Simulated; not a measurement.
# Ag4I4, a composed functional: a self-consistent calculation at fixed positions

Program: an electronic-structure code (development build), plane waves with its own PAW datasets. The cell is a crystal's, with a point defect. It was generated, and needn't be a real material.

## Input

Lengths are in Å, energies in eV and positions fractional. Keys for the starting density, mixing and convergence are left out.

```yaml
crystal:
  lattice:
    - [8.658614, 4.343453, 0.000831]
    - [0.004951, 8.677004, 0.000961]
    - [0.000175, 0.00048, 4.334618]
  atoms:
    - { symbol: Ag, position: [0.003912, 0.999978, 0.061131] }
    - { symbol: Ag, position: [0.993686, 0.51862, 0.006046] }
    - { symbol: I, position: [0.511291, 0.256424, 0.968838] }
    - { symbol: Ag, position: [0.493298, 0.752493, 0.021865] }
    - { symbol: I, position: [0.261829, 0.122355, 0.523216] }
    - { symbol: I, position: [0.220322, 0.651392, 0.501224] }
    - { symbol: Ag, position: [0.750886, 0.384474, 0.48838] }
    - { symbol: I, position: [0.72556, 0.87075, 0.493203] }
kpoints:
  mp_grid: { grid: [1, 2, 3], shift: [0, 0, 0] }
magnetization:
  spin_polarized: false
scf:
  occupations: { method: fermi_dirac, width: 0.0678 }
hamiltonian:
  pseudopotentials: { kind: paw }
  xc: { preset: r2scan0, exx: 0.355 }
basis:
  ecutwfc: 500
```

## Result

The hybrid ran on the mesh above. Its free energy and density were then corrected to a 2×3×4 mesh, by adding the change that an r2SCAN run showed between the two meshes.

- Free energy: -60521.6941 eV per cell, -7565.2118 eV per atom (its zero depends on the PAW datasets)
- Valence electrons: 144
- k-points at the start of the run: 4
- Spin: not polarised

Electrons near each atom are the smooth valence density's integral over a sphere (radii in Å: Ag 1.40, I 1.40). The spheres may overlap, only waves up to 11 Å⁻¹ are summed, and the values aren't ionic charges.

| Atom | Electrons |
|---|---|
| Ag 1 | 17.66 |
| Ag 2 | 17.65 |
| I 3 | 14.98 |
| Ag 4 | 17.65 |
| I 5 | 15.00 |
| I 6 | 15.03 |
| Ag 7 | 17.69 |
| I 8 | 14.97 |

Long-wave Fourier components of the smooth valence density, as its integral over the cell times exp(-iG·r), in electrons:

| h k l | d, Å | Re | Im |
|---|---|---|---|
| 1 0 0 | 8.656 | 1.41 | 2.63 |
| 1 1 0 | 7.761 | 0.20 | -4.51 |
| 0 1 0 | 7.754 | -0.52 | 5.61 |
| 2 1 0 | 4.808 | 5.42 | 3.59 |
| 1 -1 0 | 4.803 | -6.98 | -6.63 |
| 1 2 0 | 4.338 | 4.68 | -3.68 |
| 0 0 1 | 4.335 | 3.24 | -5.64 |
| 2 0 0 | 4.328 | 5.95 | -6.88 |
| 2 2 0 | 3.880 | 5.90 | -2.40 |
| 0 2 0 | 3.877 | -0.57 | 1.05 |
| 1 0 1 | 3.876 | 5.20 | -8.43 |
| 1 0 -1 | 3.876 | -0.96 | 4.44 |
| 1 1 1 | 3.785 | -2.19 | -4.74 |
| 1 1 -1 | 3.784 | 5.37 | 7.62 |

This state isn't known to be the ground state.
